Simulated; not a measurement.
# Zr2As8, r2SCAN0: a self-consistent calculation at fixed positions

Program: an electronic-structure code (development build), plane waves with its own PAW datasets. The cell is a known structure type with other elements put in, at an estimated volume. It was generated, and needn't be a real material.

## Input

Lengths are in Å, energies in eV and positions fractional. Keys for the starting density, mixing and convergence are left out.

```yaml
crystal:
  lattice:
    - [6.201284, 0.0, 0.0]
    - [-2.35124, 4.861612, 0.0]
    - [-1.837267, -1.345534, 5.739558]
  atoms:
    - { symbol: Zr, position: [0.2172, 0.2158, 0.7256] }
    - { symbol: Zr, position: [0.7828, 0.7842, 0.2744] }
    - { symbol: As, position: [0.4873, 0.9385, 0.3037] }
    - { symbol: As, position: [0.5127, 0.0615, 0.6963] }
    - { symbol: As, position: [0.0453, 0.6001, 0.1957] }
    - { symbol: As, position: [0.9547, 0.3999, 0.8043] }
    - { symbol: As, position: [0.4198, 0.299, 0.1522] }
    - { symbol: As, position: [0.5802, 0.701, 0.8478] }
    - { symbol: As, position: [0.1193, 0.2469, 0.3303] }
    - { symbol: As, position: [0.8807, 0.7531, 0.6697] }
kpoints:
  mp_grid: { grid: [2, 2, 2], shift: [0, 0, 0] }
magnetization:
  spin_polarized: false
scf:
  occupations: { method: fermi_dirac }
hamiltonian:
  pseudopotentials: { kind: paw }
  xc: r2scan0
basis:
  ecutwfc: 500
```

## Result

The hybrid ran on the mesh above. Its free energy and density were then corrected to a 4×4×3 mesh, by adding the change that an r2SCAN run showed between the two meshes.

- Free energy: -47294.3258 eV per cell, -4729.4326 eV per atom (its zero depends on the PAW datasets)
- Valence electrons: 144
- k-points at the start of the run: 8
- Spin: not polarised

Electrons near each atom are the smooth valence density's integral over a sphere (radii in Å: Zr 1.40, As 1.40). The spheres may overlap, only waves up to 11 Å⁻¹ are summed, and the values aren't ionic charges.

| Atom | Electrons |
|---|---|
| Zr 1 | 10.96 |
| Zr 2 | 10.96 |
| As 3 | 14.52 |
| As 4 | 14.52 |
| As 5 | 14.57 |
| As 6 | 14.57 |
| As 7 | 14.57 |
| As 8 | 14.57 |
| As 9 | 14.76 |
| As 10 | 14.76 |

Long-wave Fourier components of the smooth valence density, as its integral over the cell times exp(-iG·r), in electrons:

| h k l | d, Å | Re | Im |
|---|---|---|---|
| 0 0 1 | 5.740 | -0.44 | 0.00 |
| 1 0 0 | 5.201 | -0.83 | 0.00 |
| 1 -1 0 | 4.835 | 6.23 | 0.00 |
| 1 0 -1 | 4.824 | 10.3 | 0.00 |
| 0 1 0 | 4.733 | -0.35 | 0.00 |
| 0 1 -1 | 4.146 | -16.4 | 0.00 |
| 1 -1 -1 | 3.905 | -1.38 | 0.00 |
| 1 -1 1 | 3.520 | 0.50 | 0.00 |
| 1 0 1 | 3.303 | -20.2 | 0.00 |
| 0 1 1 | 3.301 | -19.5 | 0.00 |
| 1 1 -1 | 3.020 | -6.55 | 0.00 |
| 2 -1 -1 | 2.971 | -45.4 | 0.00 |
| 2 -1 0 | 2.950 | 2.42 | 0.00 |
| 1 1 0 | 2.882 | -56.7 | 0.00 |

This state isn't known to be the ground state.
